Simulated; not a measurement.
# Hf2Ni2Sn2, HSE06: a self-consistent calculation at fixed positions

Program: an electronic-structure code (development build), plane waves with its own PAW datasets. The cell is strained, with displaced atoms. It was generated, and needn't be a real material.

## Input

Lengths are in Å, energies in eV and positions fractional. Keys for the starting density, mixing and convergence are left out.

```yaml
crystal:
  lattice:
    - [-3.016155, -0.00239, 3.013868]
    - [3.017315, -0.000122, 3.015029]
    - [0.002268, 6.026114, -0.002512]
  atoms:
    - { symbol: Hf, position: [0.953364, 0.981304, 0.979461] }
    - { symbol: Hf, position: [0.543939, 0.49612, 0.502019] }
    - { symbol: Ni, position: [0.017008, 0.041222, 0.525602], spin: 2.0 }
    - { symbol: Ni, position: [0.497992, 0.476115, 0.021273], spin: 2.0 }
    - { symbol: Sn, position: [0.002787, 0.499976, 0.257347] }
    - { symbol: Sn, position: [0.495411, 0.007921, 0.712726] }
kpoints:
  mp_grid: { grid: [3, 3, 2], shift: [0, 0, 0] }
magnetization:
  spin_polarized: true
scf:
  occupations: { method: fermi_dirac }
hamiltonian:
  pseudopotentials: { kind: paw }
  xc: hse06
basis:
  ecutwfc: 420
```

## Result

The hybrid ran on the mesh above. Its free energy and density were then corrected to a 4×4×3 mesh, by adding the change that a PBE run showed between the two meshes.

- Free energy: -55172.4292 eV per cell, -9195.4049 eV per atom (its zero depends on the PAW datasets)
- Valence electrons: 116
- k-points at the start of the run: 10
- Spin: collinear, with every site's spin moment under 0.01 μB

Electrons near each atom are the smooth valence density's integral over a sphere (radii in Å: Hf 1.40, Ni 1.38, Sn 1.40). The spheres may overlap, only waves up to 11 Å⁻¹ are summed, and the values aren't ionic charges.

| Atom | Electrons |
|---|---|
| Hf 1 | 23.99 |
| Hf 2 | 24.30 |
| Ni 3 | 18.02 |
| Ni 4 | 17.74 |
| Sn 5 | 12.97 |
| Sn 6 | 13.11 |

Long-wave Fourier components of the smooth valence density, as the integral over the cell of the density times exp(-iG·r), in electrons:

| h k l | d, Å | Re | Im |
|---|---|---|---|
| 0 0 1 | 6.026 | -3.51 | 3.40 |
| 0 1 0 | 4.266 | -0.56 | -4.96 |
| 1 0 0 | 4.264 | -0.25 | 9.38 |
| 1 0 -1 | 3.482 | 9.49 | 13.4 |
| 0 1 -1 | 3.482 | 7.07 | -20.2 |
| 0 1 1 | 3.482 | 8.07 | 28.9 |
| 1 0 1 | 3.479 | 8.55 | -10.0 |
| 1 -1 0 | 3.017 | 44.4 | -2.43 |
| 1 1 0 | 3.014 | 42.6 | 0.21 |
| 0 0 2 | 3.013 | 44.8 | -6.98 |
| 1 -1 -1 | 2.698 | 2.70 | 1.18 |
| 1 1 -1 | 2.697 | 1.62 | 14.5 |
| 1 -1 1 | 2.697 | 2.18 | 6.80 |
| 1 1 1 | 2.695 | 1.99 | 19.5 |

This state isn't known to be the ground state.
